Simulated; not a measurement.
# K2C2F4, a composed functional: a self-consistent calculation at fixed positions

Program: an electronic-structure code (development build), plane waves with its own PAW datasets. The cell is a known structure type with other elements put in, at an estimated volume, with no exact symmetry. It was generated, and needn't be a real material.

## Input

Lengths are in Å, energies in eV and positions fractional. Keys for the starting density, mixing and convergence are left out.

```yaml
crystal:
  lattice:
    - [-2.88104521, 2.89825571, 3.55063284]
    - [2.65072142, -2.8467526, 3.31598336]
    - [3.03347144, 2.99917782, -3.50775102]
  atoms:
    - { symbol: K, position: [0.264474, 0.270887, 0.020439] }
    - { symbol: K, position: [0.747225, 0.755414, 0.00893] }
    - { symbol: C, position: [0.47947, 0.976511, 0.479542] }
    - { symbol: C, position: [0.991079, 0.487565, 0.48165] }
    - { symbol: F, position: [0.645218, 0.148767, 0.795159] }
    - { symbol: F, position: [0.156502, 0.366699, 0.511145] }
    - { symbol: F, position: [0.36508, 0.856911, 0.204595] }
    - { symbol: F, position: [0.854502, 0.639857, 0.483437] }
kpoints:
  mp_grid: { grid: [4, 4, 4], shift: [0.0, 0.0, 0.0] }
magnetization:
  spin_polarized: false
scf:
  occupations: { method: gaussian, width: 0.1881 }
  lower_state_search: "off"
hamiltonian:
  pseudopotentials: { kind: paw }
  xc:
    exchange: { pbe: { weight: 1.0, kappa: 1.009, mu: 0.1637 } }
    correlation: lda
basis:
  ecutwfc: 420
```

## Result

- Free energy: -6828.3482 eV per cell, -853.5435 eV per atom (its zero depends on the PAW datasets)
- Energy extrapolated to zero smearing: -6828.2651 eV per cell
- Valence electrons: 54
- k-points at the start of the run: 36
- Spin: not polarised

Electrons near each atom are the smooth valence density's integral over a sphere (radii in Å: K 1.40, C 1.06, F 0.96). The spheres may overlap, only waves up to 11 Å⁻¹ are summed, and the values aren't ionic charges.

| Atom | Electrons |
|---|---|
| K 1 | 7.89 |
| K 2 | 7.89 |
| C 3 | 5.73 |
| C 4 | 6.73 |
| F 5 | 6.89 |
| F 6 | 7.10 |
| F 7 | 7.10 |
| F 8 | 7.11 |

Long-wave Fourier components of the smooth valence density, as its integral over the cell times exp(-iG·r), in electrons:

| h k l | d, Å | Re | Im |
|---|---|---|---|
| 1 0 -1 | 4.521 | -1.22 | 0.53 |
| 1 0 0 | 4.506 | -1.47 | -0.06 |
| 0 1 -1 | 4.429 | -0.36 | -0.45 |
| 0 1 0 | 4.230 | -1.10 | 0.16 |
| 0 0 1 | 4.198 | -1.94 | -2.17 |
| 1 -1 0 | 3.980 | -2.68 | 0.87 |
| 1 1 -1 | 3.427 | 16.1 | -0.32 |
| 1 -1 1 | 2.945 | 8.24 | 0.12 |
| 1 -1 -1 | 2.834 | 8.64 | 0.67 |
| 1 1 -2 | 2.705 | -19.4 | -0.04 |
| 2 0 -1 | 2.677 | -20.3 | -0.25 |
| 1 1 0 | 2.607 | -19.5 | 0.39 |
| 0 2 -1 | 2.524 | -19.1 | 0.18 |
| 0 1 -2 | 2.504 | -13.6 | 0.74 |

This state isn't known to be the ground state.
